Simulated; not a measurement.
# Eu2Ge2Se8Cd2, PBE: a self-consistent calculation at fixed positions

Program: an electronic-structure code (development build), plane waves with its own PAW datasets. The cell is strained, with displaced atoms. It was generated, and needn't be a real material.

## Input

Lengths are in Å, energies in eV and positions fractional. Keys for the starting density, mixing and convergence are left out.

```yaml
crystal:
  lattice:
    - [-10.639321, -0.216217, -0.0573]
    - [-0.089069, -5.305377, 3.557315]
    - [0.124634, 5.233058, 3.442156]
  atoms:
    - { symbol: Eu, position: [0.486935, 0.649027, 0.647968] }
    - { symbol: Eu, position: [0.994571, 0.626266, 0.645483] }
    - { symbol: Ge, position: [0.257343, 0.905797, 0.369045] }
    - { symbol: Ge, position: [0.755723, 0.336881, 0.92326] }
    - { symbol: Se, position: [0.255224, 0.346392, 0.49655] }
    - { symbol: Se, position: [0.738083, 0.45768, 0.333774] }
    - { symbol: Se, position: [0.435441, 0.687105, 0.151381] }
    - { symbol: Se, position: [0.569505, 0.2179, 0.691113] }
    - { symbol: Se, position: [0.075215, 0.738912, 0.202274] }
    - { symbol: Se, position: [0.932931, 0.164093, 0.686392] }
    - { symbol: Se, position: [0.754681, 0.769908, 0.957301] }
    - { symbol: Se, position: [0.254699, 0.897671, 0.732428] }
    - { symbol: Cd, position: [0.252371, 0.365492, 0.046274] }
    - { symbol: Cd, position: [0.739403, 0.031115, 0.405474] }
kpoints:
  mp_grid: { grid: [2, 3, 3], shift: [0.5, 0.5, 0.5] }
magnetization:
  spin_polarized: false
scf:
  occupations: { method: fermi_dirac }
  lower_state_search: "off"
hamiltonian:
  pseudopotentials: { kind: paw }
  xc: pbe
basis:
  ecutwfc: 420
```

## Result

- Free energy: -86381.6835 eV per cell, -6170.1203 eV per atom (its zero depends on the PAW datasets)
- Energy extrapolated to zero smearing: -86380.7441 eV per cell
- Valence electrons: 230
- k-points at the start of the run: 9
- Spin: not polarised

Electrons near each atom are the smooth valence density's integral over a sphere (radii in Å: Eu 1.40, Ge 1.40, Se 1.40, Cd 1.40). The spheres may overlap, only waves up to 11 Å⁻¹ are summed, and the values aren't ionic charges.

| Atom | Electrons |
|---|---|
| Eu 1 | 14.69 |
| Eu 2 | 14.63 |
| Ge 3 | 13.14 |
| Ge 4 | 12.95 |
| Se 5 | 14.95 |
| Se 6 | 15.00 |
| Se 7 | 15.00 |
| Se 8 | 15.10 |
| Se 9 | 15.08 |
| Se 10 | 15.03 |
| Se 11 | 14.97 |
| Se 12 | 15.11 |
| Cd 13 | 18.56 |
| Cd 14 | 18.78 |

Long-wave Fourier components of the smooth valence density, as the integral over the cell of the density times exp(-iG·r), in electrons:

| h k l | d, Å | Re | Im |
|---|---|---|---|
| 1 0 0 | 10.632 | -3.67 | -1.08 |
| 0 1 0 | 5.887 | -13.8 | 9.53 |
| 0 0 1 | 5.771 | -19.6 | 10.6 |
| 2 0 0 | 5.316 | -51.1 | 2.37 |
| 0 1 -1 | 5.265 | -38.5 | 3.81 |
| 1 1 0 | 5.180 | 22.6 | 5.56 |
| 1 0 -1 | 5.141 | 7.06 | 0.65 |
| 1 -1 0 | 5.121 | -10.7 | 2.84 |
| 1 0 1 | 5.006 | -9.86 | 1.28 |
| 1 1 -1 | 4.797 | -19.6 | -5.89 |
| 1 -1 1 | 4.644 | 19.8 | -1.85 |
| 2 0 -1 | 3.973 | -1.89 | -27.7 |
| 2 1 0 | 3.972 | -16.4 | 28.0 |
| 2 -1 0 | 3.920 | -10.8 | -30.7 |

This state isn't known to be the ground state. Spin polarisation was switched off, and a magnetic state may lie much lower.
